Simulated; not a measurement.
# MnNi, PBE: a self-consistent calculation at fixed positions

Program: an electronic-structure code (development build), plane waves with its own PAW datasets. The cell is a known structure type with other elements put in, at an estimated volume, with no exact symmetry. It was generated, and needn't be a real material.

## Input

Lengths are in Å, energies in eV and positions fractional. Keys for the starting density, mixing and convergence are left out.

```yaml
crystal:
  lattice:
    - [2.66026606, 0.01530394, 0.07013163]
    - [0.11822818, 2.54804749, -0.06577014]
    - [-0.02183601, -0.00149539, 3.53736681]
  atoms:
    - { symbol: Mn, position: [0.018651087, 0.005699469, 0.01544229], spin: 2.53, spin_axis: [0.0, 0.0, 1.0] }
    - { symbol: Ni, position: [0.517890235, 0.503042196, 0.502063492], spin: 1.12, spin_axis: [0.9982, 0.0, -0.05993] }
kpoints:
  mp_grid: { grid: [7, 7, 5], shift: [0.5, 0.5, 0.5] }
magnetization:
  noncollinear: true
  spin_orbit: false
scf:
  occupations: { method: gaussian, width: 0.0405 }
hamiltonian:
  pseudopotentials: { kind: paw }
  xc: pbe
basis:
  ecutwfc: 420
```

## Result

The moments were held by a constraint that the input above leaves out: spin_locking {"lock_directions": true}.

- Free energy: -9738.3145 eV per cell, -4869.1573 eV per atom (its zero depends on the PAW datasets)
- Energy extrapolated to zero smearing: -9738.3130 eV per cell
- Valence electrons: 33
- k-points at the start of the run: 123
- Spin: spinor wavefunctions
- Total spin moment of the cell: about (0.0, 0.0, 2.8) μB

Electrons near each atom are the smooth valence density's integral over a sphere (radii in Å: Mn 1.40, Ni 1.38). The spheres may overlap, only waves up to 11 Å⁻¹ are summed, and the values aren't ionic charges. The spin moments are the program's own, under a smooth weight round each atom that overlaps its neighbours', so an atom can show some of a neighbour's spin and they needn't add up to the total.

| Atom | Electrons | Spin moment (x, y, z), μB |
|---|---|---|
| Mn 1 | 14.68 | 0.00, 0.00, 2.62 |
| Ni 2 | 17.89 | 0.00, 0.00, 0.07 |

Long-wave Fourier components of the smooth valence density, as the integral over the cell of the density times exp(-iG·r), in electrons:

| h k l | d, Å | Re | Im |
|---|---|---|---|
| 0 0 1 | 3.535 | -3.27 | -0.92 |
| 1 0 0 | 2.657 | -3.17 | 0.31 |
| 0 1 0 | 2.547 | -3.20 | -0.09 |
| 1 0 1 | 2.146 | 18.8 | -3.08 |
| 1 0 -1 | 2.102 | 18.6 | -1.24 |
| 0 1 -1 | 2.094 | 18.6 | 0.41 |
| 0 1 1 | 2.040 | 18.1 | -1.34 |
| 1 1 0 | 1.889 | 16.8 | -2.37 |
| 1 -1 0 | 1.793 | 16.0 | -1.42 |
| 0 0 2 | 1.768 | 15.7 | -1.50 |
| 1 1 -1 | 1.669 | -2.69 | 0.70 |
| 1 1 1 | 1.662 | -2.83 | -0.23 |
| 1 -1 1 | 1.621 | -2.75 | -0.13 |
| 1 -1 -1 | 1.577 | -2.63 | 0.75 |
